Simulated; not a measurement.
# Cu4Y2, a composed functional: a self-consistent calculation at fixed positions

Program: an electronic-structure code (development build), plane waves with its own PAW datasets. The cell is a known structure type with other elements put in, then strained and with its atoms displaced. It was generated, and needn't be a real material.

## Input

Lengths are in Å, energies in eV and positions fractional. Keys for the starting density, mixing and convergence are left out.

```yaml
crystal:
  lattice:
    - [-2.199028, 3.502858, 3.691153]
    - [4.389555, -0.011621, 0.005992]
    - [2.180387, 3.525222, -3.723366]
  atoms:
    - { symbol: Cu, position: [0.209137, 0.166446, 0.883996] }
    - { symbol: Cu, position: [0.611248, 0.173867, 0.269838] }
    - { symbol: Cu, position: [0.770853, 0.808691, 0.125324] }
    - { symbol: Cu, position: [0.406443, 0.823565, 0.719671] }
    - { symbol: "Y", position: [0.798882, 0.542644, 0.710151] }
    - { symbol: "Y", position: [0.180589, 0.51228, 0.277373] }
kpoints:
  mp_grid: { grid: [4, 5, 4], shift: [0.0, 0.5, 0.0] }
magnetization:
  spin_polarized: false
scf:
  occupations: { method: fermi_dirac }
  lower_state_search: "off"
hamiltonian:
  pseudopotentials: { kind: paw }
  xc:
    exchange: { pbe: { weight: 1.0, kappa: 1.027, mu: 0.1715 } }
    correlation: pbesol
basis:
  ecutwfc: 420
```

## Result

- Free energy: -34103.3315 eV per cell, -5683.8886 eV per atom (its zero depends on the PAW datasets)
- Energy extrapolated to zero smearing: -34103.2606 eV per cell
- Valence electrons: 98
- k-points at the start of the run: 42
- Spin: not polarised

Electrons near each atom are the smooth valence density's integral over a sphere (radii in Å: Cu 1.40, Y 1.40). The spheres may overlap, only waves up to 11 Å⁻¹ are summed, and the values aren't ionic charges.

| Atom | Electrons |
|---|---|
| Cu 1 | 18.54 |
| Cu 2 | 18.57 |
| Cu 3 | 18.60 |
| Cu 4 | 18.53 |
| Y 5 | 8.87 |
| Y 6 | 8.82 |

Long-wave Fourier components of the smooth valence density, as its integral over the cell times exp(-iG·r), in electrons:

| h k l | d, Å | Re | Im |
|---|---|---|---|
| 0 0 1 | 5.126 | 16.2 | -1.05 |
| 1 0 0 | 5.079 | -15.0 | 2.33 |
| 0 1 0 | 3.782 | 15.3 | 3.47 |
| 1 -1 -1 | 3.773 | 23.9 | -3.86 |
| 1 -1 0 | 3.732 | -1.16 | 0.50 |
| 0 1 1 | 3.714 | 0.93 | 0.01 |
| 1 0 -1 | 3.710 | -20.8 | 0.03 |
| 1 0 1 | 3.514 | 35.6 | -0.93 |
| 0 1 -1 | 2.641 | 16.4 | -2.02 |
| 1 -1 -2 | 2.628 | 19.5 | -1.89 |
| 2 -1 -1 | 2.622 | -25.3 | -3.35 |
| 1 1 0 | 2.622 | -20.8 | -2.88 |
| 1 -1 1 | 2.586 | 23.9 | 1.51 |
| 0 1 2 | 2.572 | 28.8 | -0.57 |

This state isn't known to be the ground state.
